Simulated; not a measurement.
# Ag2Se4Br2, PBE0: a self-consistent calculation at fixed positions

Program: an electronic-structure code (development build), plane waves with its own PAW datasets. The cell is a known structure type with other elements put in, at an estimated volume. It was generated, and needn't be a real material.

## Input

Lengths are in Å, energies in eV and positions fractional. Keys for the starting density, mixing and convergence are left out.

```yaml
crystal:
  lattice:
    - [0.0, 0.0, 6.482164]
    - [4.16652, -4.16652, 3.241082]
    - [4.16652, 4.16652, -3.241082]
  atoms:
    - { symbol: Ag, position: [0.25, 0.0, 0.0] }
    - { symbol: Ag, position: [0.75, 0.0, 0.0] }
    - { symbol: Se, position: [0.6667, 0.5, 0.8334] }
    - { symbol: Se, position: [0.1667, 0.1666, 0.5] }
    - { symbol: Se, position: [0.3333, 0.5, 0.1666] }
    - { symbol: Se, position: [0.8333, 0.8334, 0.5] }
    - { symbol: Br, position: [0.75, 0.5, 0.5] }
    - { symbol: Br, position: [0.25, 0.5, 0.5] }
kpoints:
  mp_grid: { grid: [2, 2, 2], shift: [0, 0, 0] }
magnetization:
  spin_polarized: false
scf:
  occupations: { method: fermi_dirac }
hamiltonian:
  pseudopotentials: { kind: paw }
  xc: pbe0
basis:
  ecutwfc: 420
```

## Result

The hybrid ran on the mesh above. Its free energy and density were then corrected to a 4×3×3 mesh, by adding the change that a PBE run showed between the two meshes.

- Free energy: -42629.0547 eV per cell, -5328.6318 eV per atom (its zero depends on the PAW datasets)
- Valence electrons: 116
- k-points at the start of the run: 4
- Spin: not polarised

Electrons near each atom are the smooth valence density's integral over a sphere (radii in Å: Ag 1.40, Se 1.40, Br 1.40). The spheres may overlap, only waves up to 11 Å⁻¹ are summed, and the values aren't ionic charges.

| Atom | Electrons |
|---|---|
| Ag 1 | 17.70 |
| Ag 2 | 17.70 |
| Se 3 | 14.76 |
| Se 4 | 14.76 |
| Se 5 | 14.76 |
| Se 6 | 14.76 |
| Br 7 | 6.14 |
| Br 8 | 6.14 |

Long-wave Fourier components of the smooth valence density, as its integral over the cell times exp(-iG·r), in electrons:

| h k l | d, Å | Re | Im |
|---|---|---|---|
| 0 0 1 | 5.892 | 8.69 | 0.00 |
| 0 1 0 | 5.892 | 8.69 | 0.00 |
| 0 1 1 | 4.167 | 13.0 | 0.00 |
| 0 1 -1 | 4.167 | 13.0 | 0.00 |
| 2 1 -1 | 3.241 | 12.3 | 0.00 |
| 1 0 1 | 3.231 | -34.0 | 0.00 |
| 1 0 -2 | 3.231 | 34.0 | 0.00 |
| 1 1 1 | 3.231 | 34.0 | 0.00 |
| 1 1 -2 | 3.231 | -34.0 | 0.00 |
| 1 2 0 | 3.231 | -34.0 | 0.00 |
| 1 2 -1 | 3.231 | 34.0 | 0.00 |
| 1 -1 0 | 3.231 | 34.0 | 0.00 |
| 1 -1 -1 | 3.231 | -34.0 | 0.00 |
| 0 0 2 | 2.946 | 40.7 | 0.00 |

This state isn't known to be the ground state.
